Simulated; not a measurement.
# RbO2Yb, a composed functional: a self-consistent calculation at fixed positions

Program: an electronic-structure code (development build), plane waves with its own PAW datasets. The cell matches entry 1528052 of the Crystallography Open Database, at 1.032 times its volume per atom.

## Input

Lengths are in Å, energies in eV and positions fractional. Keys for the starting density, mixing and convergence are left out.

```yaml
crystal:
  lattice:
    - [1.72286212, 0.99469268, 6.48051809]
    - [-1.72286212, 0.99469268, 6.48051809]
    - [0.0, -1.98938536, 6.48051809]
  atoms:
    - { symbol: Rb, position: [0.0, 0.0, 0.0] }
    - { symbol: O, position: [0.223, 0.223, 0.223] }
    - { symbol: O, position: [0.777, 0.777, 0.777] }
    - { symbol: Yb, position: [0.5, 0.5, 0.5] }
kpoints:
  mp_grid: { grid: [6, 6, 6], shift: [0.0, 0.0, 0.0] }
magnetization:
  spin_polarized: false
scf:
  occupations: { method: fermi_dirac }
  lower_state_search: "off"
hamiltonian:
  pseudopotentials: { kind: paw }
  xc: { exchange: rpbe, correlation: pbe }
basis:
  ecutwfc: 420
```

## Result

- Free energy: -18223.5560 eV per cell, -4555.8890 eV per atom (its zero depends on the PAW datasets)
- Energy extrapolated to zero smearing: -18223.4402 eV per cell
- Valence electrons: 45
- k-points at the start of the run: 32
- Spin: not polarised

Electrons near each atom are the smooth valence density's integral over a sphere (radii in Å: Rb 1.40, O 0.95, Yb 1.40). The spheres may overlap, only waves up to 11 Å⁻¹ are summed, and the values aren't ionic charges.

| Atom | Electrons |
|---|---|
| Rb 1 | 7.53 |
| O 2 | 5.68 |
| O 3 | 5.68 |
| Yb 4 | 22.20 |

Long-wave Fourier components of the smooth valence density, as the integral over the cell of the density times exp(-iG·r), in electrons:

| h k l | d, Å | Re | Im |
|---|---|---|---|
| 1 1 1 | 6.481 | -20.0 | 0.00 |
| 2 2 2 | 3.240 | 16.5 | 0.00 |
| 0 0 1 | 2.950 | -10.5 | 0.00 |
| 0 1 0 | 2.950 | -10.5 | 0.00 |
| 1 0 0 | 2.950 | -10.5 | 0.00 |
| 0 1 1 | 2.853 | 11.4 | 0.00 |
| 1 0 1 | 2.853 | 11.4 | 0.00 |
| 1 1 0 | 2.853 | 11.4 | 0.00 |
| 1 1 2 | 2.543 | 24.3 | 0.00 |
| 1 2 1 | 2.543 | 24.3 | 0.00 |
| 2 1 1 | 2.543 | 24.3 | 0.00 |
| 1 2 2 | 2.367 | -5.49 | 0.00 |
| 2 1 2 | 2.367 | -5.49 | 0.00 |
| 2 2 1 | 2.367 | -5.49 | 0.00 |

This state isn't known to be the ground state.
